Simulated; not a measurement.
# Tb3InNCd3Zr, a composed functional: a self-consistent calculation at fixed positions

Program: an electronic-structure code (development build), plane waves with its own PAW datasets. The cell is a stack of two films. It was generated, and needn't be a real material.

## Input

Lengths are in Å, energies in eV and positions fractional. Keys for the starting density, mixing and convergence are left out.

```yaml
crystal:
  lattice:
    - [4.554797, -0.014203, 0.033948]
    - [0.014203, -4.54614, 0.019992]
    - [0.073145, -0.043075, 9.727616]
  atoms:
    - { symbol: Tb, position: [0.736919, 0.84873, 0.145934] }
    - { symbol: Tb, position: [0.244265, 0.872407, 0.409911] }
    - { symbol: Tb, position: [0.249014, 0.372396, 0.13044] }
    - { symbol: In, position: [0.753338, 0.36875, 0.410512] }
    - { symbol: "N", position: [0.237332, 0.843656, 0.141233] }
    - { symbol: Cd, position: [0.509792, 0.976358, 0.678015] }
    - { symbol: Cd, position: [0.495568, 0.470945, 0.872747] }
    - { symbol: Cd, position: [0.991945, 0.959931, 0.871813] }
    - { symbol: Zr, position: [0.990945, 0.459953, 0.671405] }
kpoints:
  mp_grid: { grid: [4, 4, 2], shift: [0.0, 0.0, 0.5] }
magnetization:
  spin_polarized: false
scf:
  occupations: { method: fermi_dirac }
hamiltonian:
  pseudopotentials: { kind: paw }
  xc: { exchange: r2scan, correlation: pbe }
basis:
  ecutwfc: 500
```

## Result

- Free energy: -64846.8662 eV per cell, -7205.2074 eV per atom (its zero depends on the PAW datasets)
- Energy extrapolated to zero smearing: -64846.6806 eV per cell
- Valence electrons: 147
- k-points at the start of the run: 16
- Spin: not polarised

Electrons near each atom are the smooth valence density's integral over a sphere (radii in Å: Tb 1.40, In 1.40, N 1.02, Cd 1.40, Zr 1.40). The spheres may overlap, only waves up to 11 Å⁻¹ are summed, and the values aren't ionic charges.

| Atom | Electrons |
|---|---|
| Tb 1 | 17.00 |
| Tb 2 | 16.79 |
| Tb 3 | 17.05 |
| In 4 | 11.62 |
| N 5 | 4.98 |
| Cd 6 | 18.86 |
| Cd 7 | 18.90 |
| Cd 8 | 18.83 |
| Zr 9 | 9.91 |

Long-wave Fourier components of the smooth valence density, as its integral over the cell times exp(-iG·r), in electrons:

| h k l | d, Å | Re | Im |
|---|---|---|---|
| 0 0 1 | 9.726 | 13.7 | 7.34 |
| 0 0 2 | 4.863 | -11.4 | 2.04 |
| 1 0 0 | 4.554 | -8.14 | -7.20 |
| 0 1 0 | 4.546 | 12.0 | 9.72 |
| 1 0 1 | 4.148 | -4.33 | -7.40 |
| 0 1 1 | 4.132 | -1.63 | 4.68 |
| 0 1 -1 | 4.105 | -11.5 | -4.12 |
| 1 0 -1 | 4.101 | 8.47 | 6.71 |
| 1 0 2 | 3.349 | 5.88 | 2.96 |
| 0 1 2 | 3.336 | -5.25 | -5.87 |
| 0 1 -2 | 3.307 | -6.74 | 1.84 |
| 1 0 -2 | 3.300 | 5.34 | -11.1 |
| 0 0 3 | 3.242 | -22.5 | -18.9 |
| 1 1 0 | 3.227 | 6.09 | 3.09 |

This state isn't known to be the ground state.
